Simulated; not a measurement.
# Cr4As2, r2SCAN: a self-consistent calculation at fixed positions

Program: an electronic-structure code (development build), plane waves with its own PAW datasets. The cell is strained, with displaced atoms. It was generated, and needn't be a real material.

## Input

Lengths are in Å, energies in eV and positions fractional. Keys for the starting density, mixing and convergence are left out.

```yaml
crystal:
  lattice:
    - [3.629092, -0.015303, -0.003083]
    - [-0.015303, 3.623554, -0.054648]
    - [-0.005444, -0.096504, 6.415778]
  atoms:
    - { symbol: Cr, position: [0.021004, 0.995391, 0.005915] }
    - { symbol: Cr, position: [0.509316, 0.501152, 0.982649] }
    - { symbol: Cr, position: [0.510553, 0.009797, 0.695623] }
    - { symbol: Cr, position: [0.99202, 0.510969, 0.325692] }
    - { symbol: As, position: [0.532642, 0.031536, 0.281269] }
    - { symbol: As, position: [0.006048, 0.48073, 0.7306] }
kpoints:
  mp_grid: { grid: [5, 5, 3], shift: [0.0, 0.0, 0.5] }
magnetization:
  spin_polarized: false
scf:
  occupations: { method: fermi_dirac }
  lower_state_search: "off"
hamiltonian:
  pseudopotentials: { kind: paw }
  xc: r2scan
basis:
  ecutwfc: 500
```

## Result

- Free energy: -23258.2792 eV per cell, -3876.3799 eV per atom (its zero depends on the PAW datasets)
- Energy extrapolated to zero smearing: -23258.1488 eV per cell
- Valence electrons: 86
- k-points at the start of the run: 38
- Spin: not polarised

Electrons near each atom are the smooth valence density's integral over a sphere (radii in Å: Cr 1.40, As 1.40). The spheres may overlap, only waves up to 11 Å⁻¹ are summed, and the values aren't ionic charges.

| Atom | Electrons |
|---|---|
| Cr 1 | 13.82 |
| Cr 2 | 13.86 |
| Cr 3 | 13.51 |
| Cr 4 | 13.39 |
| As 5 | 14.48 |
| As 6 | 14.61 |

Long-wave Fourier components of the smooth valence density, as the integral over the cell of the density times exp(-iG·r), in electrons:

| h k l | d, Å | Re | Im |
|---|---|---|---|
| 0 0 1 | 6.414 | 11.0 | 1.75 |
| 1 0 0 | 3.629 | 0.16 | 2.34 |
| 0 1 0 | 3.622 | -0.14 | -3.14 |
| 0 0 2 | 3.207 | -13.9 | 4.72 |
| 0 1 -1 | 3.196 | 0.10 | 4.73 |
| 1 0 -1 | 3.161 | -2.72 | -2.60 |
| 1 0 1 | 3.156 | 1.71 | -0.49 |
| 0 1 1 | 3.114 | 0.92 | -3.03 |
| 1 -1 0 | 2.575 | -18.0 | -1.28 |
| 1 1 0 | 2.553 | -17.1 | 2.57 |
| 0 1 -2 | 2.438 | -0.55 | 11.4 |
| 1 -1 1 | 2.406 | 22.4 | -1.32 |
| 1 0 -2 | 2.405 | 2.04 | -6.22 |
| 1 0 2 | 2.401 | 0.15 | 1.12 |

This state isn't known to be the ground state. Spin polarisation was switched off, and a magnetic state may lie much lower.
